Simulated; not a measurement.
# TbBi2ClO4, RPBE: a self-consistent calculation at fixed positions

Program: an electronic-structure code (development build), plane waves with its own PAW datasets. The cell is a crystal's, with a point defect. It was generated, and needn't be a real material.

## Input

Lengths are in Å, energies in eV and positions fractional. Keys for the starting density, mixing and convergence are left out.

```yaml
crystal:
  lattice:
    - [3.885202, 0.007745, 0.016656]
    - [0.007745, 3.909334, 0.03184]
    - [0.038432, 0.073466, 9.011053]
  atoms:
    - { symbol: Tb, position: [0.946273, 0.954822, 0.976295] }
    - { symbol: Bi, position: [0.572054, 0.495863, 0.702963] }
    - { symbol: Cl, position: [0.533069, 0.484573, 0.291364] }
    - { symbol: Bi, position: [0.999049, 0.980637, 0.493039] }
    - { symbol: O, position: [0.49166, 0.071389, 0.821115] }
    - { symbol: O, position: [0.038527, 0.502677, 0.843383] }
    - { symbol: O, position: [0.465655, 0.966396, 0.175991] }
    - { symbol: O, position: [0.957699, 0.501185, 0.159915] }
kpoints:
  mp_grid: { grid: [5, 5, 2], shift: [0.0, 0.5, 0.0] }
magnetization:
  spin_polarized: false
scf:
  occupations: { method: fermi_dirac }
  lower_state_search: "off"
hamiltonian:
  pseudopotentials: { kind: paw }
  xc: rpbe
total_charge: -1
basis:
  ecutwfc: 420
```

## Result

- Free energy: -38118.6305 eV per cell, -4764.8288 eV per atom (its zero depends on the PAW datasets)
- Energy extrapolated to zero smearing: -38118.2341 eV per cell
- Valence electrons: 81
- k-points at the start of the run: 26
- Spin: not polarised

Electrons near each atom are the smooth valence density's integral over a sphere (radii in Å: Tb 1.40, Bi 1.40, Cl 1.28, O 0.95). The spheres may overlap, only waves up to 11 Å⁻¹ are summed, and the values aren't ionic charges.

| Atom | Electrons |
|---|---|
| Tb 1 | 16.95 |
| Bi 2 | 13.02 |
| Cl 3 | 6.10 |
| Bi 4 | 12.83 |
| O 5 | 5.77 |
| O 6 | 5.72 |
| O 7 | 5.44 |
| O 8 | 5.48 |

Long-wave Fourier components of the smooth valence density, as its integral over the cell times exp(-iG·r), in electrons:

| h k l | d, Å | Re | Im |
|---|---|---|---|
| 0 0 1 | 9.010 | 9.59 | 8.83 |
| 0 0 2 | 4.505 | 0.75 | 1.70 |
| 0 1 0 | 3.909 | 8.18 | 3.34 |
| 1 0 0 | 3.885 | 9.52 | 8.58 |
| 0 1 1 | 3.607 | 7.95 | -1.34 |
| 1 0 1 | 3.579 | 5.12 | -0.45 |
| 0 1 -1 | 3.565 | 3.68 | 5.84 |
| 1 0 -1 | 3.557 | 9.78 | 5.00 |
| 0 0 3 | 3.003 | -6.43 | 1.52 |
| 0 1 2 | 2.977 | 27.4 | 11.2 |
| 1 0 2 | 2.955 | 30.4 | 7.28 |
| 1 0 -2 | 2.930 | 26.4 | -5.12 |
| 0 1 -2 | 2.929 | 24.4 | -1.06 |
| 1 1 0 | 2.761 | 9.42 | 3.96 |

This state isn't known to be the ground state.
